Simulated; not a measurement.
# LaI2Ca3NP, r2SCAN: a self-consistent calculation at fixed positions

Program: an electronic-structure code (development build), plane waves with its own PAW datasets. The cell is a stack of two films. It was generated, and needn't be a real material.

## Input

Lengths are in Å, energies in eV and positions fractional. Keys for the starting density, mixing and convergence are left out.

```yaml
crystal:
  lattice:
    - [4.258891, -0.019044, 0.009176]
    - [0.019044, -4.261596, -0.002599]
    - [0.025551, 0.007237, 12.082534]
  atoms:
    - { symbol: La, position: [0.266638, 0.957856, 0.241267] }
    - { symbol: I, position: [0.762984, 0.471116, 0.368108] }
    - { symbol: I, position: [0.781064, 0.481139, 0.101698] }
    - { symbol: Ca, position: [0.40388, 0.516189, 0.629313] }
    - { symbol: Ca, position: [0.936251, 0.529861, 0.865601] }
    - { symbol: Ca, position: [0.894319, 0.023884, 0.63797] }
    - { symbol: "N", position: [0.905888, 0.506384, 0.629123] }
    - { symbol: P, position: [0.402385, 0.012992, 0.863933] }
kpoints:
  mp_grid: { grid: [4, 4, 2], shift: [0.0, 0.0, 0.0] }
magnetization:
  spin_polarized: false
scf:
  occupations: { method: cold, width: 0.206 }
  lower_state_search: "off"
hamiltonian:
  pseudopotentials: { kind: paw }
  xc: r2scan
basis:
  ecutwfc: 500
```

## Result

- Free energy: -27935.8433 eV per cell, -3491.9804 eV per atom (its zero depends on the PAW datasets)
- Energy extrapolated to zero smearing: -27935.8405 eV per cell
- Valence electrons: 85
- k-points at the start of the run: 20
- Spin: not polarised

Electrons near each atom are the smooth valence density's integral over a sphere (radii in Å: La 1.40, I 1.40, Ca 1.40, N 1.02, P 1.39). The spheres may overlap, only waves up to 11 Å⁻¹ are summed, and the values aren't ionic charges.

| Atom | Electrons |
|---|---|
| La 1 | 8.15 |
| I 2 | 15.16 |
| I 3 | 15.18 |
| Ca 4 | 8.88 |
| Ca 5 | 8.45 |
| Ca 6 | 8.89 |
| N 7 | 4.98 |
| P 8 | 4.29 |

Long-wave Fourier components of the smooth valence density, as its integral over the cell times exp(-iG·r), in electrons:

| h k l | d, Å | Re | Im |
|---|---|---|---|
| 0 0 1 | 12.082 | -3.98 | -3.40 |
| 0 0 2 | 6.041 | -8.83 | -9.27 |
| 0 1 0 | 4.261 | -27.9 | -1.28 |
| 1 0 0 | 4.259 | 10.4 | 23.1 |
| 0 0 3 | 4.027 | 11.1 | 3.07 |
| 1 0 1 | 4.022 | 9.41 | 3.97 |
| 0 1 -1 | 4.020 | 1.18 | -3.82 |
| 0 1 1 | 4.017 | -2.06 | 6.16 |
| 1 0 -1 | 4.011 | -6.13 | -4.03 |
| 1 0 2 | 3.488 | 0.43 | 5.92 |
| 0 1 -2 | 3.484 | -7.01 | -1.23 |
| 0 1 2 | 3.480 | -7.35 | -1.77 |
| 1 0 -2 | 3.474 | -0.39 | 7.08 |
| 1 1 0 | 3.026 | 0.63 | -22.7 |

This state isn't known to be the ground state.
